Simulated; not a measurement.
# Cr2K2P4S14, r2SCAN: a self-consistent calculation at fixed positions

Program: an electronic-structure code (development build), plane waves with its own PAW datasets. The cell is strained, with displaced atoms. It was generated, and needn't be a real material.

## Input

Lengths are in Å, energies in eV and positions fractional. Keys for the starting density, mixing and convergence are left out.

```yaml
crystal:
  lattice:
    - [4.033378, 4.759622, -0.111828]
    - [3.366353, -5.049565, 6.574097]
    - [4.948829, -4.690367, -6.211551]
  atoms:
    - { symbol: Cr, position: [0.493328, 0.777579, 0.769689] }
    - { symbol: Cr, position: [0.496667, 0.260591, 0.249546] }
    - { symbol: K, position: [0.093776, 0.719755, 0.172382] }
    - { symbol: K, position: [0.091333, 0.203316, 0.729435] }
    - { symbol: P, position: [0.036971, 0.709865, 0.620237] }
    - { symbol: P, position: [0.052916, 0.211782, 0.17128] }
    - { symbol: P, position: [0.68932, 0.958479, 0.020352] }
    - { symbol: P, position: [0.60506, 0.44378, 0.525254] }
    - { symbol: S, position: [0.809974, 0.868283, 0.629973] }
    - { symbol: S, position: [0.830942, 0.358279, 0.110057] }
    - { symbol: S, position: [0.525397, 0.963838, 0.188263] }
    - { symbol: S, position: [0.55594, 0.47374, 0.722706] }
    - { symbol: S, position: [0.495787, 0.534983, 0.339496] }
    - { symbol: S, position: [0.524866, 0.038091, 0.838301] }
    - { symbol: S, position: [0.137253, 0.650667, 0.834959] }
    - { symbol: S, position: [0.1438, 0.149487, 0.352555] }
    - { symbol: S, position: [0.320534, 0.823501, 0.524043] }
    - { symbol: S, position: [0.32461, 0.353518, 0.043681] }
    - { symbol: S, position: [0.603213, 0.685371, 0.969921] }
    - { symbol: S, position: [0.63616, 0.214084, 0.505215] }
    - { symbol: S, position: [0.994187, 0.511451, 0.505366] }
    - { symbol: S, position: [0.966392, 0.018262, 0.002356] }
kpoints:
  mp_grid: { grid: [3, 2, 2], shift: [0.0, 0.5, 0.0] }
magnetization:
  spin_polarized: false
scf:
  occupations: { method: fermi_dirac }
  lower_state_search: "off"
hamiltonian:
  pseudopotentials: { kind: paw }
  xc: r2scan
basis:
  ecutwfc: 500
```

## Result

- Free energy: -25573.3632 eV per cell, -1162.4256 eV per atom (its zero depends on the PAW datasets)
- Energy extrapolated to zero smearing: -25573.0599 eV per cell
- Valence electrons: 150
- k-points at the start of the run: 6
- Spin: not polarised

Electrons near each atom are the smooth valence density's integral over a sphere (radii in Å: Cr 1.40, K 1.40, P 1.39, S 1.32). The spheres may overlap, only waves up to 11 Å⁻¹ are summed, and the values aren't ionic charges.

| Atom | Electrons |
|---|---|
| Cr 1 | 13.48 |
| Cr 2 | 13.15 |
| K 3 | 7.81 |
| K 4 | 7.81 |
| P 5 | 5.24 |
| P 6 | 5.27 |
| P 7 | 6.12 |
| P 8 | 5.46 |
| S 9 | 5.31 |
| S 10 | 5.31 |
| S 11 | 5.61 |
| S 12 | 5.58 |
| S 13 | 5.36 |
| S 14 | 5.38 |
| S 15 | 5.36 |
| S 16 | 5.60 |
| S 17 | 5.38 |
| S 18 | 5.27 |
| S 19 | 5.31 |
| S 20 | 5.36 |
| S 21 | 5.45 |
| S 22 | 5.95 |

Long-wave Fourier components of the smooth valence density, as the integral over the cell of the density times exp(-iG·r), in electrons:

| h k l | d, Å | Re | Im |
|---|---|---|---|
| 0 0 1 | 9.219 | 4.18 | 1.97 |
| 0 1 0 | 8.765 | 0.61 | -0.30 |
| 0 1 -1 | 6.391 | 36.5 | -0.83 |
| 0 1 1 | 6.314 | -17.8 | 5.24 |
| 1 0 0 | 6.110 | -20.2 | -1.77 |
| 1 -1 0 | 5.564 | -0.62 | 2.38 |
| 1 0 -1 | 5.167 | 2.57 | 1.21 |
| 1 0 1 | 5.022 | -3.06 | 0.54 |
| 1 -1 -1 | 4.807 | 26.1 | 11.9 |
| 1 -1 1 | 4.721 | -19.4 | 13.5 |
| 0 0 2 | 4.609 | -17.7 | -11.7 |
| 1 1 0 | 4.598 | 2.41 | 1.50 |
| 0 2 0 | 4.382 | -24.6 | 0.88 |
| 1 1 -1 | 4.164 | -24.1 | 5.77 |

This state isn't known to be the ground state. Spin polarisation was switched off, and a magnetic state may lie much lower.
